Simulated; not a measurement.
# TeK2, PBE: a self-consistent calculation at fixed positions

Program: an electronic-structure code (development build), plane waves with its own PAW datasets. The cell matches entry 1011377 of the Crystallography Open Database, at 1.006 times its volume per atom.

## Input

Lengths are in Å, energies in eV and positions fractional. Keys for the starting density, mixing and convergence are left out.

```yaml
crystal:
  lattice:
    - [0.0, 4.083533, 4.083533]
    - [4.083533, 0.0, 4.083533]
    - [4.083533, 4.083533, 0.0]
  atoms:
    - { symbol: Te, position: [0.0, 0.0, 0.0] }
    - { symbol: K, position: [0.25, 0.25, 0.25] }
    - { symbol: K, position: [0.75, 0.75, 0.75] }
kpoints:
  mp_grid: { grid: [4, 4, 4], shift: [0.0, 0.0, 0.0] }
magnetization:
  spin_polarized: false
scf:
  occupations: { method: cold, width: 0.2489 }
  lower_state_search: "off"
hamiltonian:
  pseudopotentials: { kind: paw }
  xc: pbe
basis:
  ecutwfc: 420
```

## Result

- Free energy: -10058.6306 eV per cell, -3352.8769 eV per atom (its zero depends on the PAW datasets)
- Energy extrapolated to zero smearing: -10058.6306 eV per cell
- Valence electrons: 34
- k-points at the start of the run: 8
- Spin: not polarised

Electrons near each atom are the smooth valence density's integral over a sphere (radii in Å: Te 1.40, K 1.40). The spheres may overlap, only waves up to 11 Å⁻¹ are summed, and the values aren't ionic charges.

| Atom | Electrons |
|---|---|
| Te 1 | 14.15 |
| K 2 | 7.83 |
| K 3 | 7.83 |

Long-wave Fourier components of the smooth valence density, as its integral over the cell times exp(-iG·r), in electrons:

| h k l | d, Å | Re | Im |
|---|---|---|---|
| 0 0 1 | 4.715 | 12.9 | 0.00 |
| 0 1 0 | 4.715 | 12.9 | 0.00 |
| 1 0 0 | 4.715 | 12.9 | 0.00 |
| 1 1 1 | 4.715 | 12.9 | 0.00 |
| 0 1 1 | 4.083 | -0.72 | 0.00 |
| 1 0 1 | 4.083 | -0.72 | 0.00 |
| 1 1 0 | 4.083 | -0.72 | 0.00 |
| 0 1 -1 | 2.888 | 18.8 | 0.00 |
| 1 0 -1 | 2.888 | 18.8 | 0.00 |
| 1 1 2 | 2.888 | 18.8 | 0.00 |
| 1 2 1 | 2.888 | 18.8 | 0.00 |
| 1 -1 0 | 2.888 | 18.8 | 0.00 |
| 2 1 1 | 2.888 | 18.8 | 0.00 |
| 0 1 2 | 2.462 | 7.59 | 0.00 |

This state isn't known to be the ground state.
